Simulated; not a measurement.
# Se4Bi4As4, PBE: a self-consistent calculation at fixed positions

Program: an electronic-structure code (development build), plane waves with its own PAW datasets. The cell is a known structure type with other elements put in, then strained and with its atoms displaced. It was generated, and needn't be a real material.

## Input

Lengths are in Å, energies in eV and positions fractional. Keys for the starting density, mixing and convergence are left out.

```yaml
crystal:
  lattice:
    - [7.786333, 0.010241, -0.019955]
    - [0.006353, 4.826326, 0.039929]
    - [-0.023196, 0.074822, 8.925852]
  atoms:
    - { symbol: Se, position: [0.309609, 0.209021, 0.098849] }
    - { symbol: Se, position: [0.178417, 0.81206, 0.59695] }
    - { symbol: Se, position: [0.831755, 0.246641, 0.39442] }
    - { symbol: Se, position: [0.668625, 0.806169, 0.911424] }
    - { symbol: Bi, position: [0.700415, 0.281033, 0.072627] }
    - { symbol: Bi, position: [0.838688, 0.747494, 0.558715] }
    - { symbol: Bi, position: [0.169072, 0.265813, 0.452585] }
    - { symbol: Bi, position: [0.339323, 0.763958, 0.939685] }
    - { symbol: As, position: [0.507788, 0.282284, 0.677993] }
    - { symbol: As, position: [0.981418, 0.768133, 0.156276] }
    - { symbol: As, position: [0.997647, 0.225411, 0.816609] }
    - { symbol: As, position: [0.475402, 0.747249, 0.320096] }
kpoints:
  mp_grid: { grid: [3, 4, 2], shift: [0.0, 0.0, 0.5] }
magnetization:
  spin_polarized: false
scf:
  occupations: { method: fermi_dirac }
  lower_state_search: "off"
hamiltonian:
  pseudopotentials: { kind: paw }
  xc: pbe
basis:
  ecutwfc: 420
```

## Result

- Free energy: -90880.4093 eV per cell, -7573.3674 eV per atom (its zero depends on the PAW datasets)
- Energy extrapolated to zero smearing: -90880.2214 eV per cell
- Valence electrons: 184
- k-points at the start of the run: 12
- Spin: not polarised

Electrons near each atom are the smooth valence density's integral over a sphere (radii in Å: Se 1.40, Bi 1.40, As 1.40). The spheres may overlap, only waves up to 11 Å⁻¹ are summed, and the values aren't ionic charges.

| Atom | Electrons |
|---|---|
| Se 1 | 14.90 |
| Se 2 | 15.05 |
| Se 3 | 14.98 |
| Se 4 | 15.00 |
| Bi 5 | 12.67 |
| Bi 6 | 12.70 |
| Bi 7 | 12.80 |
| Bi 8 | 12.78 |
| As 9 | 13.55 |
| As 10 | 13.56 |
| As 11 | 13.57 |
| As 12 | 13.54 |

Long-wave Fourier components of the smooth valence density, as its integral over the cell times exp(-iG·r), in electrons:

| h k l | d, Å | Re | Im |
|---|---|---|---|
| 0 0 1 | 8.925 | 1.39 | -0.43 |
| 1 0 0 | 7.786 | 3.49 | 0.12 |
| 1 0 -1 | 5.882 | -19.2 | 3.88 |
| 1 0 1 | 5.852 | -16.3 | 2.89 |
| 0 1 0 | 4.826 | 11.7 | -0.89 |
| 0 0 2 | 4.462 | 20.9 | -4.95 |
| 0 1 1 | 4.275 | 3.48 | 6.16 |
| 0 1 -1 | 4.216 | 6.58 | -0.11 |
| 1 1 0 | 4.107 | 5.77 | -9.59 |
| 1 -1 0 | 4.097 | 2.57 | -0.56 |
| 2 0 0 | 3.893 | -6.46 | 7.74 |
| 1 0 -2 | 3.880 | 18.9 | 2.75 |
| 1 0 2 | 3.863 | -11.7 | -5.36 |
| 1 -1 -1 | 3.747 | 0.87 | -1.00 |

This state isn't known to be the ground state.
